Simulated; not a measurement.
# Br4Rb2I2Yb, PBE: a self-consistent calculation at fixed positions

Program: an electronic-structure code (development build), plane waves with its own PAW datasets. The cell is a known structure type with other elements put in, then strained and with its atoms displaced. It was generated, and needn't be a real material.

## Input

Lengths are in Å, energies in eV and positions fractional. Keys for the starting density, mixing and convergence are left out.

```yaml
crystal:
  lattice:
    - [-4.379322, 4.317499, 4.480646]
    - [4.345637, -4.379597, 4.507128]
    - [4.251844, 4.252118, -4.538525]
  atoms:
    - { symbol: Br, position: [0.187575, 0.188519, 0.401659] }
    - { symbol: Br, position: [0.205834, 0.805025, 0.002907] }
    - { symbol: Br, position: [0.788812, 0.788144, 0.596116] }
    - { symbol: Br, position: [0.783087, 0.20817, 0.983612] }
    - { symbol: Rb, position: [0.268509, 0.765502, 0.517897] }
    - { symbol: Rb, position: [0.756311, 0.248851, 0.510134] }
    - { symbol: I, position: [0.33815, 0.354737, 0.006495] }
    - { symbol: I, position: [0.644621, 0.643049, 0.99115] }
    - { symbol: Yb, position: [0.006197, 0.003052, 0.016729] }
kpoints:
  mp_grid: { grid: [3, 3, 3], shift: [0.0, 0.0, 0.5] }
magnetization:
  spin_polarized: false
scf:
  occupations: { method: fermi_dirac }
  lower_state_search: "off"
hamiltonian:
  pseudopotentials: { kind: paw }
  xc: pbe
basis:
  ecutwfc: 420
```

## Result

- Free energy: -46498.2406 eV per cell, -5166.4712 eV per atom (its zero depends on the PAW datasets)
- Energy extrapolated to zero smearing: -46498.0945 eV per cell
- Valence electrons: 104
- k-points at the start of the run: 14
- Spin: not polarised

Electrons near each atom are the smooth valence density's integral over a sphere (radii in Å: Br 1.40, Rb 1.40, I 1.40, Yb 1.40). The spheres may overlap, only waves up to 11 Å⁻¹ are summed, and the values aren't ionic charges.

| Atom | Electrons |
|---|---|
| Br 1 | 6.31 |
| Br 2 | 6.21 |
| Br 3 | 6.18 |
| Br 4 | 6.14 |
| Rb 5 | 7.42 |
| Rb 6 | 7.43 |
| I 7 | 15.09 |
| I 8 | 15.09 |
| Yb 9 | 22.46 |

Long-wave Fourier components of the smooth valence density, as its integral over the cell times exp(-iG·r), in electrons:

| h k l | d, Å | Re | Im |
|---|---|---|---|
| 0 1 -1 | 6.244 | 10.0 | 1.77 |
| 1 0 -1 | 6.235 | 12.7 | 0.87 |
| 0 1 0 | 6.188 | 10.9 | -0.44 |
| 1 -1 0 | 6.160 | 38.3 | 0.70 |
| 1 0 0 | 6.158 | 10.4 | -1.29 |
| 0 0 1 | 5.979 | 38.5 | -0.34 |
| 1 1 -1 | 4.494 | 17.7 | 1.74 |
| 1 -1 -1 | 4.297 | 41.1 | 3.10 |
| 1 -1 1 | 4.283 | 40.5 | -3.45 |
| 0 2 -1 | 3.638 | 22.7 | 3.06 |
| 2 0 -1 | 3.623 | 20.2 | -0.23 |
| 1 1 -2 | 3.618 | 20.4 | 1.31 |
| 1 -2 1 | 3.574 | 0.82 | -3.68 |
| 2 -1 -1 | 3.569 | 3.31 | -0.46 |

This state isn't known to be the ground state.
